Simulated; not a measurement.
# SiAs, HSE06: a self-consistent calculation at fixed positions

Program: an electronic-structure code (development build), plane waves with its own PAW datasets. The cell is a known structure type with other elements put in, then strained and with its atoms displaced. It was generated, and needn't be a real material.

## Input

Lengths are in Å, energies in eV and positions fractional. Keys for the starting density, mixing and convergence are left out.

```yaml
crystal:
  lattice:
    - [-0.001497, 2.710283, 2.672608]
    - [2.704863, 0.033982, 2.63713]
    - [2.693206, 2.663147, 0.04564]
  atoms:
    - { symbol: Si, position: [0.02515, 0.949889, 0.979925] }
    - { symbol: As, position: [0.307055, 0.170182, 0.312969] }
kpoints:
  mp_grid: { grid: [4, 4, 4], shift: [0, 0, 0] }
magnetization:
  spin_polarized: false
scf:
  occupations: { method: fermi_dirac }
hamiltonian:
  pseudopotentials: { kind: paw }
  xc: hse06
basis:
  ecutwfc: 420
```

## Result

The hybrid ran on the mesh above. Its free energy and density were then corrected to a 6×6×6 mesh, by adding the change that a PBE run showed between the two meshes.

- Free energy: -5491.7467 eV per cell, -2745.8734 eV per atom (its zero depends on the PAW datasets)
- Valence electrons: 19
- k-points at the start of the run: 36
- Spin: not polarised

Electrons near each atom are the smooth valence density's integral over a sphere (radii in Å: Si 1.40, As 1.40). The spheres may overlap, only waves up to 11 Å⁻¹ are summed, and the values aren't ionic charges.

| Atom | Electrons |
|---|---|
| Si 1 | 3.86 |
| As 2 | 14.62 |

Long-wave Fourier components of the smooth valence density, as its integral over the cell times exp(-iG·r), in electrons:

| h k l | d, Å | Re | Im |
|---|---|---|---|
| 1 0 0 | 3.112 | -2.46 | -9.86 |
| 1 1 1 | 3.110 | 3.67 | 10.3 |
| 0 1 0 | 3.056 | 5.96 | -8.60 |
| 0 0 1 | 3.038 | -2.87 | -9.17 |
| 0 1 1 | 2.700 | -8.65 | -0.64 |
| 1 0 1 | 2.669 | -6.04 | 6.35 |
| 1 1 0 | 2.631 | -8.43 | -1.24 |
| 2 1 1 | 1.903 | 5.54 | -3.89 |
| 1 -1 0 | 1.903 | 4.40 | -5.12 |
| 1 1 2 | 1.893 | 5.35 | -4.08 |
| 1 2 1 | 1.888 | 6.50 | 1.65 |
| 1 0 -1 | 1.881 | 6.57 | 0.27 |
| 0 1 -1 | 1.846 | 3.99 | 5.08 |
| 1 -1 -1 | 1.627 | 2.25 | 5.10 |

This state isn't known to be the ground state.
